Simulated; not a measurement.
# O2Rb2Hg, RPBE: a self-consistent calculation at fixed positions

Program: an electronic-structure code (development build), plane waves with its own PAW datasets. The cell is strained, with displaced atoms. It was generated, and needn't be a real material.

## Input

Lengths are in Å, energies in eV and positions fractional. Keys for the starting density, mixing and convergence are left out.

```yaml
crystal:
  lattice:
    - [0.023587, 4.148425, -0.004611]
    - [4.206984, 0.023587, 0.008063]
    - [2.101433, 2.093927, -7.232238]
  atoms:
    - { symbol: O, position: [0.13255, 0.149364, 0.720766] }
    - { symbol: O, position: [0.855468, 0.858235, 0.280001] }
    - { symbol: Rb, position: [0.328011, 0.325968, 0.327163] }
    - { symbol: Rb, position: [0.678006, 0.669007, 0.667404] }
    - { symbol: Hg, position: [0.996844, 0.999743, 0.002976] }
kpoints:
  mp_grid: { grid: [5, 5, 3], shift: [0.5, 0.5, 0.5] }
magnetization:
  spin_polarized: false
scf:
  occupations: { method: cold, width: 0.0196 }
  lower_state_search: "off"
hamiltonian:
  pseudopotentials: { kind: paw }
  xc: rpbe
basis:
  ecutwfc: 420
```

## Result

- Free energy: -21514.8827 eV per cell, -4302.9765 eV per atom (its zero depends on the PAW datasets)
- Energy extrapolated to zero smearing: -21514.8827 eV per cell
- Valence electrons: 50
- k-points at the start of the run: 38
- Spin: not polarised

Electrons near each atom are the smooth valence density's integral over a sphere (radii in Å: O 0.95, Rb 1.40, Hg 1.40). The spheres may overlap, only waves up to 11 Å⁻¹ are summed, and the values aren't ionic charges.

| Atom | Electrons |
|---|---|
| O 1 | 5.55 |
| O 2 | 5.57 |
| Rb 3 | 7.49 |
| Rb 4 | 7.49 |
| Hg 5 | 18.77 |

Long-wave Fourier components of the smooth valence density, as the integral over the cell of the density times exp(-iG·r), in electrons:

| h k l | d, Å | Re | Im |
|---|---|---|---|
| 0 0 1 | 7.234 | 8.63 | -0.45 |
| 0 1 0 | 4.044 | 16.3 | -0.21 |
| 0 1 1 | 4.035 | 16.1 | -0.65 |
| 1 0 1 | 3.990 | 15.4 | 0.26 |
| 1 0 0 | 3.985 | 16.8 | 0.65 |
| 0 0 2 | 3.617 | -1.02 | -0.68 |
| 0 1 -1 | 3.176 | 13.6 | 0.43 |
| 0 1 2 | 3.164 | 13.8 | 0.21 |
| 1 0 2 | 3.148 | 13.6 | -0.36 |
| 1 0 -1 | 3.141 | 13.6 | -0.15 |
| 1 1 1 | 2.970 | 29.5 | 0.25 |
| 1 -1 0 | 2.937 | 29.2 | 0.49 |
| 1 1 0 | 2.749 | 5.44 | 0.24 |
| 1 1 2 | 2.747 | 7.26 | -0.29 |

This state isn't known to be the ground state.
